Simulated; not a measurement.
# Cl2Ga2Se4, r2SCAN: a self-consistent calculation at fixed positions

Program: an electronic-structure code (development build), plane waves with its own PAW datasets. The cell is a known structure type with other elements put in, then strained and with its atoms displaced. It was generated, and needn't be a real material.

## Input

Lengths are in Å, energies in eV and positions fractional. Keys for the starting density, mixing and convergence are left out.

```yaml
crystal:
  lattice:
    - [0.08631, -0.23682, 6.321066]
    - [4.007472, -4.109059, 3.363289]
    - [3.992476, 4.180373, -3.254974]
  atoms:
    - { symbol: Cl, position: [0.278195, 0.95374, 0.990512] }
    - { symbol: Cl, position: [0.729209, 0.963326, 0.957456] }
    - { symbol: Ga, position: [0.717996, 0.474208, 0.466007] }
    - { symbol: Ga, position: [0.301939, 0.472567, 0.559643] }
    - { symbol: Se, position: [0.706633, 0.421785, 0.788564] }
    - { symbol: Se, position: [0.250292, 0.157877, 0.517977] }
    - { symbol: Se, position: [0.341395, 0.478273, 0.179801] }
    - { symbol: Se, position: [0.891645, 0.813938, 0.489776] }
kpoints:
  mp_grid: { grid: [4, 3, 3], shift: [0.0, 0.0, 0.5] }
magnetization:
  spin_polarized: false
scf:
  occupations: { method: fermi_dirac }
  lower_state_search: "off"
hamiltonian:
  pseudopotentials: { kind: paw }
  xc: r2scan
basis:
  ecutwfc: 500
```

## Result

- Free energy: -31659.2008 eV per cell, -3957.4001 eV per atom (its zero depends on the PAW datasets)
- Energy extrapolated to zero smearing: -31659.0639 eV per cell
- Valence electrons: 104
- k-points at the start of the run: 19
- Spin: not polarised

Electrons near each atom are the smooth valence density's integral over a sphere (radii in Å: Cl 1.28, Ga 1.40, Se 1.40). The spheres may overlap, only waves up to 11 Å⁻¹ are summed, and the values aren't ionic charges.

| Atom | Electrons |
|---|---|
| Cl 1 | 6.00 |
| Cl 2 | 5.98 |
| Ga 3 | 12.16 |
| Ga 4 | 12.73 |
| Se 5 | 15.22 |
| Se 6 | 14.91 |
| Se 7 | 14.99 |
| Se 8 | 14.81 |

Long-wave Fourier components of the smooth valence density, as its integral over the cell times exp(-iG·r), in electrons:

| h k l | d, Å | Re | Im |
|---|---|---|---|
| 0 0 1 | 5.723 | -29.0 | 5.26 |
| 0 1 0 | 5.614 | -24.4 | -8.17 |
| 1 1 -1 | 5.151 | -2.10 | -5.67 |
| 1 1 0 | 5.021 | 4.40 | 8.46 |
| 1 0 -1 | 4.885 | 5.25 | 0.85 |
| 1 0 0 | 4.790 | -7.86 | -2.98 |
| 0 1 -1 | 4.017 | 2.56 | 1.61 |
| 0 1 1 | 3.998 | 14.7 | 3.30 |
| 1 1 -2 | 3.215 | -36.5 | 2.26 |
| 1 2 -1 | 3.212 | 30.5 | -1.98 |
| 1 2 0 | 3.175 | -40.5 | -3.02 |
| 2 1 -1 | 3.153 | 12.5 | -20.1 |
| 1 0 -2 | 3.142 | 37.0 | -11.5 |
| 1 1 1 | 3.120 | 23.3 | -0.92 |

This state isn't known to be the ground state.
